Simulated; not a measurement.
# Au2Rb2Se2, r2SCAN: a self-consistent calculation at fixed positions

Program: an electronic-structure code (development build), plane waves with its own PAW datasets. The cell is strained, with displaced atoms. It was generated, and needn't be a real material.

## Input

Lengths are in Å, energies in eV and positions fractional. Keys for the starting density, mixing and convergence are left out.

```yaml
crystal:
  lattice:
    - [3.569111, 4.173874, 0.018274]
    - [3.318118, -3.969574, -0.032413]
    - [0.01406, -0.041027, -6.747126]
  atoms:
    - { symbol: Au, position: [0.998762, 0.980331, 0.94987] }
    - { symbol: Au, position: [0.012247, 0.003433, 0.515309] }
    - { symbol: Rb, position: [0.384779, 0.646601, 0.762806] }
    - { symbol: Rb, position: [0.60262, 0.349091, 0.255009] }
    - { symbol: Se, position: [0.799279, 0.196137, 0.731665] }
    - { symbol: Se, position: [0.189791, 0.798565, 0.25496] }
kpoints:
  mp_grid: { grid: [4, 4, 3], shift: [0.0, 0.5, 0.5] }
magnetization:
  spin_polarized: false
scf:
  occupations: { method: fermi_dirac }
  lower_state_search: "off"
hamiltonian:
  pseudopotentials: { kind: paw }
  xc: r2scan
basis:
  ecutwfc: 500
```

## Result

- Free energy: -43843.4344 eV per cell, -7307.2391 eV per atom (its zero depends on the PAW datasets)
- Energy extrapolated to zero smearing: -43843.4344 eV per cell
- Valence electrons: 88
- k-points at the start of the run: 24
- Spin: not polarised

Electrons near each atom are the smooth valence density's integral over a sphere (radii in Å: Au 1.40, Rb 1.40, Se 1.40). The spheres may overlap, only waves up to 11 Å⁻¹ are summed, and the values aren't ionic charges.

| Atom | Electrons |
|---|---|
| Au 1 | 18.06 |
| Au 2 | 18.14 |
| Rb 3 | 7.48 |
| Rb 4 | 7.46 |
| Se 5 | 15.61 |
| Se 6 | 15.20 |

Long-wave Fourier components of the smooth valence density, as the integral over the cell of the density times exp(-iG·r), in electrons:

| h k l | d, Å | Re | Im |
|---|---|---|---|
| 0 0 1 | 6.747 | -2.56 | 6.80 |
| 1 0 0 | 5.415 | 31.5 | -1.24 |
| 0 1 0 | 5.101 | 32.8 | 1.69 |
| 1 0 -1 | 4.233 | 15.7 | -5.64 |
| 1 0 1 | 4.214 | -18.5 | 5.18 |
| 0 1 1 | 4.091 | 13.2 | 9.66 |
| 1 -1 0 | 4.066 | 7.89 | -2.84 |
| 0 1 -1 | 4.047 | -16.2 | -2.57 |
| 1 -1 -1 | 3.502 | 24.7 | -5.64 |
| 1 -1 1 | 3.463 | -23.1 | 4.08 |
| 1 1 0 | 3.439 | 58.6 | 2.11 |
| 0 0 2 | 3.373 | -9.70 | 4.26 |
| 1 1 1 | 3.070 | 0.25 | 7.34 |
| 1 1 -1 | 3.058 | -4.14 | -2.40 |

This state isn't known to be the ground state.
